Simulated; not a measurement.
# S8Sc4Mn, r2SCAN: a self-consistent calculation at fixed positions

Program: an electronic-structure code (development build), plane waves with its own PAW datasets. The cell is a crystal's, with a point defect. It was generated, and needn't be a real material.

## Input

Lengths are in Å, energies in eV and positions fractional. Keys for the starting density, mixing and convergence are left out.

```yaml
crystal:
  lattice:
    - [0.041595, 5.157307, 5.260707]
    - [5.31069, -0.020126, 5.322429]
    - [5.312557, 5.220895, -0.021993]
  atoms:
    - { symbol: S, position: [0.246952, 0.262116, 0.255746] }
    - { symbol: S, position: [0.25683, 0.759756, 0.75273] }
    - { symbol: S, position: [0.250708, 0.247918, 0.736529] }
    - { symbol: S, position: [0.747112, 0.269946, 0.741861] }
    - { symbol: S, position: [0.726621, 0.26576, 0.25766] }
    - { symbol: S, position: [0.743814, 0.750106, 0.739285] }
    - { symbol: S, position: [0.271041, 0.724453, 0.241626] }
    - { symbol: S, position: [0.733425, 0.754136, 0.272639] }
    - { symbol: Sc, position: [0.495628, 0.515029, 0.505487] }
    - { symbol: Sc, position: [0.010673, 0.491302, 0.50296] }
    - { symbol: Sc, position: [0.509172, 0.492685, 0.003885] }
    - { symbol: Sc, position: [0.502175, 0.996425, 0.492018] }
    - { symbol: Mn, position: [0.884328, 0.862446, 0.866431] }
kpoints:
  mp_grid: { grid: [3, 3, 3], shift: [0.0, 0.5, 0.0] }
magnetization:
  spin_polarized: false
scf:
  occupations: { method: gaussian, width: 0.1611 }
  lower_state_search: "off"
hamiltonian:
  pseudopotentials: { kind: paw }
  xc: r2scan
basis:
  ecutwfc: 500
```

## Result

- Free energy: -19731.4359 eV per cell, -1517.8028 eV per atom (its zero depends on the PAW datasets)
- Energy extrapolated to zero smearing: -19731.3787 eV per cell
- Valence electrons: 107
- k-points at the start of the run: 14
- Spin: not polarised

Electrons near each atom are the smooth valence density's integral over a sphere (radii in Å: S 1.32, Sc 1.40, Mn 1.40). The spheres may overlap, only waves up to 11 Å⁻¹ are summed, and the values aren't ionic charges.

| Atom | Electrons |
|---|---|
| S 1 | 5.32 |
| S 2 | 5.47 |
| S 3 | 5.30 |
| S 4 | 5.41 |
| S 5 | 5.31 |
| S 6 | 5.44 |
| S 7 | 5.33 |
| S 8 | 5.43 |
| Sc 9 | 9.53 |
| Sc 10 | 9.59 |
| Sc 11 | 9.62 |
| Sc 12 | 9.61 |
| Mn 13 | 14.20 |

Long-wave Fourier components of the smooth valence density, as its integral over the cell times exp(-iG·r), in electrons:

| h k l | d, Å | Re | Im |
|---|---|---|---|
| 0 0 1 | 6.112 | -11.2 | 9.51 |
| 0 1 0 | 6.108 | -11.4 | 10.0 |
| 1 1 1 | 6.077 | 11.3 | 9.31 |
| 1 0 0 | 6.013 | -10.6 | 8.35 |
| 1 1 0 | 5.302 | -0.34 | 11.3 |
| 0 1 1 | 5.291 | -1.83 | 12.8 |
| 1 0 1 | 5.199 | 0.08 | 14.7 |
| 1 2 1 | 3.759 | -11.7 | -1.93 |
| 0 1 -1 | 3.742 | 11.5 | -0.58 |
| 1 0 -1 | 3.731 | 11.5 | -2.60 |
| 1 1 2 | 3.724 | -11.5 | -3.13 |
| 1 -1 0 | 3.693 | 11.5 | 0.17 |
| 2 1 1 | 3.683 | -11.5 | -1.04 |
| 1 2 0 | 3.209 | -21.7 | 7.62 |

This state isn't known to be the ground state.
